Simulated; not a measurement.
# TmRu2Ge2, PBE: a self-consistent calculation at fixed positions

Program: an electronic-structure code (development build), plane waves with its own PAW datasets. The cell is strained, with displaced atoms. It was generated, and needn't be a real material.

## Input

Lengths are in Å, energies in eV and positions fractional. Keys for the starting density, mixing and convergence are left out.

```yaml
crystal:
  lattice:
    - [0.000937, 4.166039, -0.031265]
    - [4.145401, 0.000937, -0.019524]
    - [2.095929, 2.119935, -4.893553]
  atoms:
    - { symbol: Tm, position: [0.071705, 0.064589, 0.963533] }
    - { symbol: Ru, position: [0.714527, 0.198339, 0.565871] }
    - { symbol: Ru, position: [0.250304, 0.7938, 0.472205] }
    - { symbol: Ge, position: [0.333626, 0.382129, 0.280802] }
    - { symbol: Ge, position: [0.604778, 0.647865, 0.761008] }
kpoints:
  mp_grid: { grid: [5, 5, 4], shift: [0.5, 0.5, 0.0] }
magnetization:
  spin_polarized: false
scf:
  occupations: { method: fermi_dirac }
  lower_state_search: "off"
hamiltonian:
  pseudopotentials: { kind: paw }
  xc: pbe
basis:
  ecutwfc: 420
```

## Result

- Free energy: -33259.5272 eV per cell, -6651.9054 eV per atom (its zero depends on the PAW datasets)
- Energy extrapolated to zero smearing: -33259.3093 eV per cell
- Valence electrons: 83
- k-points at the start of the run: 51
- Spin: not polarised

Electrons near each atom are the smooth valence density's integral over a sphere (radii in Å: Tm 1.40, Ru 1.40, Ge 1.40). The spheres may overlap, only waves up to 11 Å⁻¹ are summed, and the values aren't ionic charges.

| Atom | Electrons |
|---|---|
| Tm 1 | 20.95 |
| Ru 2 | 15.70 |
| Ru 3 | 15.54 |
| Ge 4 | 13.73 |
| Ge 5 | 13.89 |

Long-wave Fourier components of the smooth valence density, as its integral over the cell times exp(-iG·r), in electrons:

| h k l | d, Å | Re | Im |
|---|---|---|---|
| 0 0 1 | 4.868 | -7.50 | 7.63 |
| 1 0 1 | 3.851 | -2.41 | -4.89 |
| 0 1 1 | 3.827 | 2.57 | 0.28 |
| 1 0 0 | 3.809 | -0.76 | -10.8 |
| 0 1 0 | 3.801 | 8.70 | -5.48 |
| 1 1 1 | 2.939 | 12.8 | -10.1 |
| 1 -1 0 | 2.938 | 15.3 | 3.16 |
| 1 0 2 | 2.579 | 35.0 | -1.78 |
| 0 1 2 | 2.567 | 22.2 | -2.94 |
| 0 1 -1 | 2.544 | 16.0 | -9.25 |
| 1 0 -1 | 2.542 | 30.4 | -3.00 |
| 1 1 2 | 2.535 | 28.8 | -7.13 |
| 1 -1 1 | 2.520 | 27.3 | 1.94 |
| 1 -1 -1 | 2.511 | 27.9 | -1.08 |

This state isn't known to be the ground state.
